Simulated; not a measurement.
# Bi2O9PbNb, a composed functional: a self-consistent calculation at fixed positions

Program: an electronic-structure code (development build), plane waves with its own PAW datasets. The cell is a crystal's, with a point defect. It was generated, and needn't be a real material.

## Input

Lengths are in Å, energies in eV and positions fractional. Keys for the starting density, mixing and convergence are left out.

```yaml
crystal:
  lattice:
    - [-2.734418, 2.698748, -0.004702]
    - [2.663564, -0.092527, 12.461764]
    - [2.699573, 2.663974, -0.027691]
  atoms:
    - { symbol: Bi, position: [0.197784, 0.404473, 0.808514] }
    - { symbol: Bi, position: [0.78554, 0.596754, 0.183707] }
    - { symbol: O, position: [0.255715, 0.49893, 0.260783] }
    - { symbol: O, position: [0.499905, 0.996342, 0.483847] }
    - { symbol: Pb, position: [0.974902, 0.995811, 0.990573] }
    - { symbol: O, position: [0.104008, 0.174413, 0.418562] }
    - { symbol: O, position: [0.394662, 0.826387, 0.074714] }
    - { symbol: Nb, position: [0.389238, 0.820804, 0.585356] }
    - { symbol: O, position: [0.314472, 0.651646, 0.671132] }
    - { symbol: O, position: [0.695758, 0.348497, 0.326069] }
    - { symbol: O, position: [0.910359, 0.822176, 0.592571] }
    - { symbol: O, position: [0.604452, 0.183453, 0.916876] }
    - { symbol: O, position: [0.745564, 0.49883, 0.750626] }
kpoints:
  mp_grid: { grid: [5, 2, 5], shift: [0.5, 0.0, 0.5] }
magnetization:
  spin_polarized: false
scf:
  occupations: { method: gaussian, width: 0.1021 }
  lower_state_search: "off"
hamiltonian:
  pseudopotentials: { kind: paw }
  xc: { exchange: r2scan, correlation: pbe }
basis:
  ecutwfc: 500
```

## Result

- Free energy: -46403.8649 eV per cell, -3569.5281 eV per atom (its zero depends on the PAW datasets)
- Energy extrapolated to zero smearing: -46403.8198 eV per cell
- Valence electrons: 111
- k-points at the start of the run: 26
- Spin: not polarised

Electrons near each atom are the smooth valence density's integral over a sphere (radii in Å: Bi 1.40, O 0.95, Pb 1.40, Nb 1.40). The spheres may overlap, only waves up to 11 Å⁻¹ are summed, and the values aren't ionic charges.

| Atom | Electrons |
|---|---|
| Bi 1 | 12.59 |
| Bi 2 | 12.62 |
| O 3 | 5.77 |
| O 4 | 5.55 |
| Pb 5 | 11.67 |
| O 6 | 5.15 |
| O 7 | 5.91 |
| Nb 8 | 12.22 |
| O 9 | 5.62 |
| O 10 | 5.32 |
| O 11 | 5.88 |
| O 12 | 5.14 |
| O 13 | 5.77 |

Long-wave Fourier components of the smooth valence density, as its integral over the cell times exp(-iG·r), in electrons:

| h k l | d, Å | Re | Im |
|---|---|---|---|
| 0 1 0 | 12.472 | -7.18 | 11.5 |
| 0 2 0 | 6.236 | 13.1 | 9.52 |
| 0 3 0 | 4.157 | -9.26 | -0.56 |
| 1 -1 0 | 3.798 | -2.74 | 4.49 |
| 1 0 0 | 3.795 | -0.89 | -3.95 |
| 0 0 1 | 3.757 | -0.56 | 4.92 |
| 0 1 1 | 3.741 | -3.37 | -4.21 |
| 1 -2 0 | 3.491 | -1.83 | 7.56 |
| 1 1 0 | 3.484 | 1.87 | -6.84 |
| 0 1 -1 | 3.469 | -0.47 | -6.96 |
| 0 2 1 | 3.431 | 0.11 | -7.22 |
| 0 4 0 | 3.118 | -3.96 | -5.22 |
| 1 -3 0 | 3.048 | 19.5 | 6.34 |
| 0 2 -1 | 3.040 | 18.8 | -1.22 |

This state isn't known to be the ground state.
